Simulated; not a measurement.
# Pr3MnN, r2SCAN0: a self-consistent calculation at fixed positions

Program: an electronic-structure code (development build), plane waves with its own PAW datasets. The cell is a known structure type with other elements put in, at an estimated volume. It was generated, and needn't be a real material.

## Input

Lengths are in Å, energies in eV and positions fractional. Keys for the starting density, mixing and convergence are left out.

```yaml
crystal:
  lattice:
    - [4.899319, 0.0, 0.0]
    - [0.0, 4.899319, 0.0]
    - [0.0, 0.0, 4.899319]
  atoms:
    - { symbol: Pr, position: [0.5, 0.5, 0.0] }
    - { symbol: Pr, position: [0.0, 0.5, 0.5] }
    - { symbol: Pr, position: [0.5, 0.0, 0.5] }
    - { symbol: Mn, position: [0.0, 0.0, 0.0] }
    - { symbol: "N", position: [0.5, 0.5, 0.5] }
kpoints:
  mp_grid: { grid: [2, 2, 2], shift: [0, 0, 0] }
magnetization:
  spin_polarized: false
scf:
  occupations: { method: fermi_dirac, width: 0.0989 }
hamiltonian:
  pseudopotentials: { kind: paw }
  xc: r2scan0
basis:
  ecutwfc: 500
```

## Result

The hybrid ran on the mesh above. Its free energy and density were then corrected to a 4×4×4 mesh, by adding the change that an r2SCAN run showed between the two meshes.

- Free energy: -25122.9022 eV per cell, -5024.5804 eV per atom (its zero depends on the PAW datasets)
- Valence electrons: 59
- k-points at the start of the run: 4
- Spin: not polarised

Electrons near each atom are the smooth valence density's integral over a sphere (radii in Å: Pr 1.40, Mn 1.40, N 1.02). The spheres may overlap, only waves up to 11 Å⁻¹ are summed, and the values aren't ionic charges.

| Atom | Electrons |
|---|---|
| Pr 1 | 10.46 |
| Pr 2 | 10.46 |
| Pr 3 | 10.46 |
| Mn 4 | 14.04 |
| N 5 | 4.99 |

Long-wave Fourier components of the smooth valence density, as its integral over the cell times exp(-iG·r), in electrons:

| h k l | d, Å | Re | Im |
|---|---|---|---|
| 0 0 1 | 4.899 | -0.62 | 0.00 |
| 0 1 0 | 4.899 | -0.62 | 0.00 |
| 1 0 0 | 4.899 | -0.62 | 0.00 |
| 0 1 1 | 3.464 | 8.48 | 0.00 |
| 0 1 -1 | 3.464 | 8.48 | 0.00 |
| 1 0 1 | 3.464 | 8.48 | 0.00 |
| 1 0 -1 | 3.464 | 8.48 | 0.00 |
| 1 1 0 | 3.464 | 8.48 | 0.00 |
| 1 -1 0 | 3.464 | 8.48 | 0.00 |
| 1 1 1 | 2.829 | 21.8 | 0.00 |
| 1 1 -1 | 2.829 | 21.8 | 0.00 |
| 1 -1 1 | 2.829 | 21.8 | 0.00 |
| 1 -1 -1 | 2.829 | 21.8 | 0.00 |
| 0 0 2 | 2.450 | 23.9 | 0.00 |

A later search on this cell and these settings reached a lower state, so the state above isn't the ground state.
